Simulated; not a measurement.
# GeI4, a composed functional: a self-consistent calculation at fixed positions

Program: an electronic-structure code (development build), plane waves with its own PAW datasets. The cell is a known structure type with other elements put in, then strained and with its atoms displaced. It was generated, and needn't be a real material.

## Input

Lengths are in Å, energies in eV and positions fractional. Keys for the starting density, mixing and convergence are left out.

```yaml
crystal:
  lattice:
    - [6.170217, -0.203123, -0.107962]
    - [-0.203123, 5.92091, 0.040994]
    - [-0.107962, 0.040994, 6.131969]
  atoms:
    - { symbol: Ge, position: [0.998099, 0.996517, 0.015876] }
    - { symbol: I, position: [0.264997, 0.239503, 0.250678] }
    - { symbol: I, position: [0.769369, 0.751915, 0.250715] }
    - { symbol: I, position: [0.252379, 0.752, 0.756362] }
    - { symbol: I, position: [0.750502, 0.236201, 0.752263] }
kpoints:
  mp_grid: { grid: [2, 2, 2], shift: [0, 0, 0] }
magnetization:
  spin_polarized: false
scf:
  occupations: { method: fermi_dirac, width: 0.1071 }
hamiltonian:
  pseudopotentials: { kind: paw }
  xc:
    exchange: pbe
    correlation: pbe
    exx: { coeff: 0.41, omega: 0.276 }
basis:
  ecutwfc: 420
```

## Result

The hybrid ran on the mesh above. Its free energy and density were then corrected to a 3×3×3 mesh, by adding the change that a PBE run showed between the two meshes.

- Free energy: -34379.5117 eV per cell, -6875.9023 eV per atom (its zero depends on the PAW datasets)
- Valence electrons: 82
- k-points at the start of the run: 8
- Spin: not polarised

Electrons near each atom are the smooth valence density's integral over a sphere (radii in Å: Ge 1.40, I 1.40). The spheres may overlap, only waves up to 11 Å⁻¹ are summed, and the values aren't ionic charges.

| Atom | Electrons |
|---|---|
| Ge 1 | 12.78 |
| I 2 | 15.09 |
| I 3 | 15.11 |
| I 4 | 15.04 |
| I 5 | 15.06 |

Long-wave Fourier components of the smooth valence density, as its integral over the cell times exp(-iG·r), in electrons:

| h k l | d, Å | Re | Im |
|---|---|---|---|
| 1 0 0 | 6.157 | 12.7 | 0.03 |
| 0 0 1 | 6.129 | 13.1 | -1.14 |
| 0 1 0 | 5.911 | 14.9 | 0.37 |
| 1 0 -1 | 4.420 | 10.9 | 1.45 |
| 1 -1 0 | 4.414 | 10.8 | -2.38 |
| 0 1 1 | 4.280 | 10.8 | -0.27 |
| 1 0 1 | 4.271 | 10.7 | -1.78 |
| 0 1 -1 | 4.229 | 10.8 | 1.41 |
| 1 1 0 | 4.128 | 10.8 | 3.12 |
| 1 -1 -1 | 3.640 | 14.0 | 47.5 |
| 1 -1 1 | 3.526 | 5.49 | -46.7 |
| 1 1 -1 | 3.448 | 9.69 | -43.5 |
| 1 1 1 | 3.401 | 12.1 | 43.8 |
| 2 0 0 | 3.078 | -31.1 | 5.03 |

This state isn't known to be the ground state.
